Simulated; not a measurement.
# Pr2Zn2, PBE +U: a self-consistent calculation at fixed positions

Program: an electronic-structure code (development build), plane waves with its own PAW datasets. The cell matches entry 1537619 of the Crystallography Open Database, at 0.993 times its volume per atom.

## Input

Lengths are in Å, energies in eV and positions fractional. Keys for the starting density, mixing and convergence are left out.

```yaml
crystal:
  lattice:
    - [3.68313527, 0.0, 0.0]
    - [0.0, 7.36627054, 0.0]
    - [0.0, 0.0, 3.68313527]
  atoms:
    - { symbol: Pr, position: [0.0, 0.0, 0.0], spin: 2.0 }
    - { symbol: Pr, position: [0.0, 0.5, 0.0], spin: 2.0 }
    - { symbol: Zn, position: [0.5, 0.25, 0.5] }
    - { symbol: Zn, position: [0.5, 0.75, 0.5] }
kpoints:
  mp_grid: { grid: [5, 3, 5], shift: [0.5, 0.5, 0.5] }
magnetization:
  spin_polarized: true
scf:
  occupations: { method: cold, width: 0.0122 }
hamiltonian:
  pseudopotentials: { kind: paw }
  xc: pbe
  hubbard:
    projectors: all-electron-ortho-atomic
    sites: [{ species: Pr, l: f, u_eff: 4.94 }]
basis:
  ecutwfc: 420
```

## Result

- Free energy: -20507.0651 eV per cell, -5126.7663 eV per atom (its zero depends on the PAW datasets)
- Energy extrapolated to zero smearing: -20507.0652 eV per cell
- Valence electrons: 50
- k-points at the start of the run: 38 (the crystal's symmetry wasn't imposed)
- Spin: collinear
- Total spin moment of the cell: about 5.2 μB

Electrons near each atom are the smooth valence density's integral over a sphere (radii in Å: Pr 1.40, Zn 1.40). The spheres may overlap, only waves up to 11 Å⁻¹ are summed, and the values aren't ionic charges. The spin moments are the program's own, from other spheres that don't overlap.

| Atom | Electrons | Spin moment, μB |
|---|---|---|
| Pr 1 | 10.38 | 2.24 |
| Pr 2 | 10.38 | 2.24 |
| Zn 3 | 11.22 | 0.05 |
| Zn 4 | 11.22 | 0.05 |

Long-wave Fourier components of the smooth valence density, as its integral over the cell times exp(-iG·r), in electrons:

| h k l | d, Å | Re | Im |
|---|---|---|---|
| 0 0 1 | 3.683 | -4.45 | 0.00 |
| 0 2 0 | 3.683 | -4.44 | 0.00 |
| 1 0 0 | 3.683 | -4.46 | 0.00 |
| 0 2 1 | 2.604 | 24.2 | 0.00 |
| 0 2 -1 | 2.604 | 24.2 | 0.00 |
| 1 0 1 | 2.604 | 24.3 | 0.00 |
| 1 0 -1 | 2.604 | 24.3 | 0.00 |
| 1 2 0 | 2.604 | 24.3 | 0.00 |
| 1 -2 0 | 2.604 | 24.3 | 0.00 |
| 1 2 1 | 2.127 | -7.46 | 0.00 |
| 1 2 -1 | 2.127 | -7.46 | 0.00 |
| 1 -2 1 | 2.127 | -7.46 | 0.00 |
| 1 -2 -1 | 2.127 | -7.46 | 0.00 |
| 0 0 2 | 1.842 | 15.7 | 0.00 |

This state isn't known to be the ground state. An open f shell has many self-consistent states, and a run often ends in a higher one.
